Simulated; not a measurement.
# B2La2N2Pd2, revPBE: a self-consistent calculation at fixed positions

Program: an electronic-structure code (development build), plane waves with its own PAW datasets. The cell is a known structure type with other elements put in, then strained and with its atoms displaced. It was generated, and needn't be a real material.

## Input

Lengths are in Å, energies in eV and positions fractional. Keys for the starting density, mixing and convergence are left out.

```yaml
crystal:
  lattice:
    - [3.607262, -0.008137, -0.037621]
    - [-0.008137, 3.693967, 0.017237]
    - [-0.077057, 0.035306, 7.708035]
  atoms:
    - { symbol: B, position: [0.744084, 0.737293, 0.444637] }
    - { symbol: B, position: [0.233417, 0.248807, 0.564464] }
    - { symbol: La, position: [0.240936, 0.253359, 0.175196] }
    - { symbol: La, position: [0.767313, 0.74312, 0.825925] }
    - { symbol: "N", position: [0.749293, 0.745369, 0.187245] }
    - { symbol: "N", position: [0.239731, 0.251484, 0.831296] }
    - { symbol: Pd, position: [0.747194, 0.267005, 0.502065], spin: 1, spin_axis: [-0.79619, -0.14914, 0.58638] }
    - { symbol: Pd, position: [0.251465, 0.7437, 0.501939], spin: 1, spin_axis: [-0.90142, 0.13609, 0.41101] }
kpoints:
  mp_grid: { grid: [5, 5, 3], shift: [0.5, 0.5, 0.0] }
magnetization:
  noncollinear: true
  spin_orbit: false
scf:
  occupations: { method: fermi_dirac }
hamiltonian:
  pseudopotentials: { kind: paw }
  xc: revpbe
basis:
  ecutwfc: 420
```

## Result

- Free energy: -27552.0868 eV per cell, -3444.0109 eV per atom (its zero depends on the PAW datasets)
- Energy extrapolated to zero smearing: -27552.0423 eV per cell
- Valence electrons: 74
- k-points at the start of the run: 38
- Spin: spinor wavefunctions, with every site's spin moment under 0.01 μB

Electrons near each atom are the smooth valence density's integral over a sphere (radii in Å: B 1.15, La 1.40, N 1.02, Pd 1.40). The spheres may overlap, only waves up to 11 Å⁻¹ are summed, and the values aren't ionic charges.

| Atom | Electrons |
|---|---|
| B 1 | 4.25 |
| B 2 | 4.08 |
| La 3 | 8.37 |
| La 4 | 8.38 |
| N 5 | 4.75 |
| N 6 | 4.75 |
| Pd 7 | 18.84 |
| Pd 8 | 18.82 |

Long-wave Fourier components of the smooth valence density, as its integral over the cell times exp(-iG·r), in electrons:

| h k l | d, Å | Re | Im |
|---|---|---|---|
| 0 0 1 | 7.707 | -25.8 | 0.30 |
| 0 0 2 | 3.853 | 18.2 | -0.23 |
| 0 1 0 | 3.694 | -2.61 | 0.06 |
| 1 0 0 | 3.607 | 0.89 | -0.01 |
| 0 1 1 | 3.343 | 1.13 | -0.47 |
| 0 1 -1 | 3.319 | 2.37 | -0.47 |
| 1 0 -1 | 3.292 | 1.25 | -0.93 |
| 1 0 1 | 3.241 | 0.23 | 0.10 |
| 0 1 2 | 2.679 | -3.29 | -0.44 |
| 1 0 -2 | 2.660 | 1.14 | -0.67 |
| 0 1 -2 | 2.654 | 0.37 | -0.36 |
| 1 0 2 | 2.607 | -2.22 | -0.22 |
| 1 -1 0 | 2.586 | -6.15 | -0.78 |
| 1 1 0 | 2.575 | 6.18 | -1.06 |

This state isn't known to be the ground state.
